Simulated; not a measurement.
# I2Ca4N2, r2SCAN: a self-consistent calculation at fixed positions

Program: an electronic-structure code (development build), plane waves with its own PAW datasets. The cell is a known structure type with other elements put in, then strained and with its atoms displaced. It was generated, and needn't be a real material.

## Input

Lengths are in Å, energies in eV and positions fractional. Keys for the starting density, mixing and convergence are left out.

```yaml
crystal:
  lattice:
    - [4.093543, -0.015222, 0.021483]
    - [2.085161, -9.951307, 0.007988]
    - [-0.029507, -0.0015, -5.596724]
  atoms:
    - { symbol: I, position: [0.103863, 0.908854, 0.714186] }
    - { symbol: I, position: [0.95041, 0.078524, 0.189097] }
    - { symbol: Ca, position: [0.221161, 0.566714, 0.781243] }
    - { symbol: Ca, position: [0.727089, 0.425128, 0.195649] }
    - { symbol: "N", position: [0.788713, 0.395541, 0.72] }
    - { symbol: "N", position: [0.235246, 0.628192, 0.22187] }
    - { symbol: Ca, position: [0.326332, 0.198752, 0.814246] }
    - { symbol: Ca, position: [0.627481, 0.808095, 0.246456] }
kpoints:
  mp_grid: { grid: [5, 2, 3], shift: [0.5, 0.5, 0.0] }
magnetization:
  spin_polarized: false
scf:
  occupations: { method: fermi_dirac }
  lower_state_search: "off"
hamiltonian:
  pseudopotentials: { kind: paw }
  xc: r2scan
basis:
  ecutwfc: 500
```

## Result

- Free energy: -23118.4594 eV per cell, -2889.8074 eV per atom (its zero depends on the PAW datasets)
- Energy extrapolated to zero smearing: -23118.4573 eV per cell
- Valence electrons: 84
- k-points at the start of the run: 15
- Spin: not polarised

Electrons near each atom are the smooth valence density's integral over a sphere (radii in Å: I 1.40, Ca 1.40, N 1.02). The spheres may overlap, only waves up to 11 Å⁻¹ are summed, and the values aren't ionic charges.

| Atom | Electrons |
|---|---|
| I 1 | 15.20 |
| I 2 | 15.23 |
| Ca 3 | 8.38 |
| Ca 4 | 8.35 |
| N 5 | 4.51 |
| N 6 | 4.52 |
| Ca 7 | 8.33 |
| Ca 8 | 8.30 |

Long-wave Fourier components of the smooth valence density, as the integral over the cell of the density times exp(-iG·r), in electrons:

| h k l | d, Å | Re | Im |
|---|---|---|---|
| 0 1 0 | 9.944 | 9.67 | 1.13 |
| 0 0 1 | 5.596 | 9.68 | 0.37 |
| 0 2 0 | 4.972 | 12.2 | 1.88 |
| 0 1 1 | 4.878 | -0.20 | -7.48 |
| 0 1 -1 | 4.876 | -0.94 | -4.84 |
| 1 1 0 | 4.015 | 22.2 | -4.56 |
| 1 0 0 | 4.003 | 15.8 | -5.02 |
| 0 2 1 | 3.718 | -9.28 | -7.69 |
| 0 2 -1 | 3.716 | 11.5 | -8.97 |
| 1 2 0 | 3.495 | 1.26 | -2.18 |
| 1 -1 0 | 3.471 | 6.78 | -2.01 |
| 0 3 0 | 3.314 | -9.48 | -0.59 |
| 1 1 -1 | 3.278 | 9.01 | 2.52 |
| 1 0 -1 | 3.272 | -22.2 | -2.62 |

This state isn't known to be the ground state.
